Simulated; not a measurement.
# Hg2Hf4, HSE06: a self-consistent calculation at fixed positions

Program: an electronic-structure code (development build), plane waves with its own PAW datasets. The cell is a known structure type with other elements put in, at an estimated volume. It was generated, and needn't be a real material.

## Input

Lengths are in Å, energies in eV and positions fractional. Keys for the starting density, mixing and convergence are left out.

```yaml
crystal:
  lattice:
    - [0.0, 4.094901, 4.094901]
    - [4.094901, 0.0, 4.094901]
    - [4.094901, 4.094901, 0.0]
  atoms:
    - { symbol: Hg, position: [0.0, 0.0, 0.0] }
    - { symbol: Hg, position: [0.25, 0.25, 0.25] }
    - { symbol: Hf, position: [0.625, 0.625, 0.625] }
    - { symbol: Hf, position: [0.125, 0.625, 0.625] }
    - { symbol: Hf, position: [0.625, 0.625, 0.125] }
    - { symbol: Hf, position: [0.625, 0.125, 0.625] }
kpoints:
  mp_grid: { grid: [2, 2, 2], shift: [0, 0, 0] }
magnetization:
  spin_polarized: false
scf:
  occupations: { method: fermi_dirac }
hamiltonian:
  pseudopotentials: { kind: paw }
  xc: hse06
basis:
  ecutwfc: 420
```

## Result

The hybrid ran on the mesh above. Its free energy and density were then corrected to a 4×4×4 mesh, by adding the change that a PBE run showed between the two meshes.

- Free energy: -90516.8665 eV per cell, -15086.1444 eV per atom (its zero depends on the PAW datasets)
- Valence electrons: 144
- k-points at the start of the run: 3
- Spin: not polarised

Electrons near each atom are the smooth valence density's integral over a sphere (radii in Å: Hg 1.40, Hf 1.40). The spheres may overlap, only waves up to 11 Å⁻¹ are summed, and the values aren't ionic charges.

| Atom | Electrons |
|---|---|
| Hg 1 | 18.54 |
| Hg 2 | 18.54 |
| Hf 3 | 24.11 |
| Hf 4 | 24.11 |
| Hf 5 | 24.11 |
| Hf 6 | 24.11 |

Long-wave Fourier components of the smooth valence density, as its integral over the cell times exp(-iG·r), in electrons:

| h k l | d, Å | Re | Im |
|---|---|---|---|
| 0 0 1 | 4.728 | -14.3 | 14.3 |
| 0 1 0 | 4.728 | -14.3 | 14.3 |
| 1 0 0 | 4.728 | -14.3 | 14.3 |
| 1 1 1 | 4.728 | -14.3 | -14.3 |
| 0 1 -1 | 2.896 | 24.6 | 0.00 |
| 1 0 -1 | 2.896 | 24.6 | 0.00 |
| 1 1 2 | 2.896 | 24.6 | 0.00 |
| 1 2 1 | 2.896 | 24.6 | 0.00 |
| 1 -1 0 | 2.896 | 24.6 | 0.00 |
| 2 1 1 | 2.896 | 24.6 | 0.00 |
| 0 1 2 | 2.469 | 31.3 | 31.3 |
| 0 2 1 | 2.469 | 31.3 | 31.3 |
| 1 0 2 | 2.469 | 31.3 | 31.3 |
| 1 1 -1 | 2.469 | 31.3 | -31.3 |

This state isn't known to be the ground state.
